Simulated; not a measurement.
# HgY, PBE: a self-consistent calculation at fixed positions

Program: an electronic-structure code (development build), plane waves with its own PAW datasets. The cell is a known structure type with other elements put in, then strained and with its atoms displaced. It was generated, and needn't be a real material.

## Input

Lengths are in Å, energies in eV and positions fractional. Keys for the starting density, mixing and convergence are left out.

```yaml
crystal:
  lattice:
    - [3.304373, -0.018797, 0.01569]
    - [-0.018797, 3.376737, 0.015115]
    - [0.021071, 0.020299, 4.463433]
  atoms:
    - { symbol: Hg, position: [0.061579, 0.974446, 0.007109] }
    - { symbol: "Y", position: [0.337705, 0.531318, 0.474824] }
kpoints:
  mp_grid: { grid: [5, 5, 4], shift: [0.5, 0.5, 0.5] }
magnetization:
  spin_polarized: false
scf:
  occupations: { method: fermi_dirac }
  lower_state_search: "off"
hamiltonian:
  pseudopotentials: { kind: paw }
  xc: pbe
basis:
  ecutwfc: 420
```

## Result

- Free energy: -17662.2853 eV per cell, -8831.1427 eV per atom (its zero depends on the PAW datasets)
- Energy extrapolated to zero smearing: -17662.2465 eV per cell
- Valence electrons: 31
- k-points at the start of the run: 50
- Spin: not polarised

Electrons near each atom are the smooth valence density's integral over a sphere (radii in Å: Hg 1.40, Y 1.40). The spheres may overlap, only waves up to 11 Å⁻¹ are summed, and the values aren't ionic charges.

| Atom | Electrons |
|---|---|
| Hg 1 | 18.74 |
| Y 2 | 8.98 |

Long-wave Fourier components of the smooth valence density, as its integral over the cell times exp(-iG·r), in electrons:

| h k l | d, Å | Re | Im |
|---|---|---|---|
| 0 0 1 | 4.463 | 8.50 | -1.91 |
| 0 1 0 | 3.377 | 7.77 | 3.37 |
| 1 0 0 | 3.304 | 9.49 | -10.1 |
| 0 1 1 | 2.705 | 15.8 | 1.13 |
| 0 1 -1 | 2.681 | 15.2 | 0.73 |
| 1 0 1 | 2.668 | 11.8 | -0.54 |
| 1 0 -1 | 2.643 | 13.3 | -0.33 |
| 1 -1 0 | 2.375 | 9.71 | -1.52 |
| 1 1 0 | 2.348 | 12.0 | 0.62 |
| 0 0 2 | 2.232 | 12.3 | 0.28 |
| 1 -1 1 | 2.097 | 6.18 | -7.77 |
| 1 -1 -1 | 2.096 | 5.64 | -6.77 |
| 1 1 1 | 2.090 | 6.14 | -4.84 |
| 1 1 -1 | 2.067 | 5.51 | -3.38 |

This state isn't known to be the ground state.
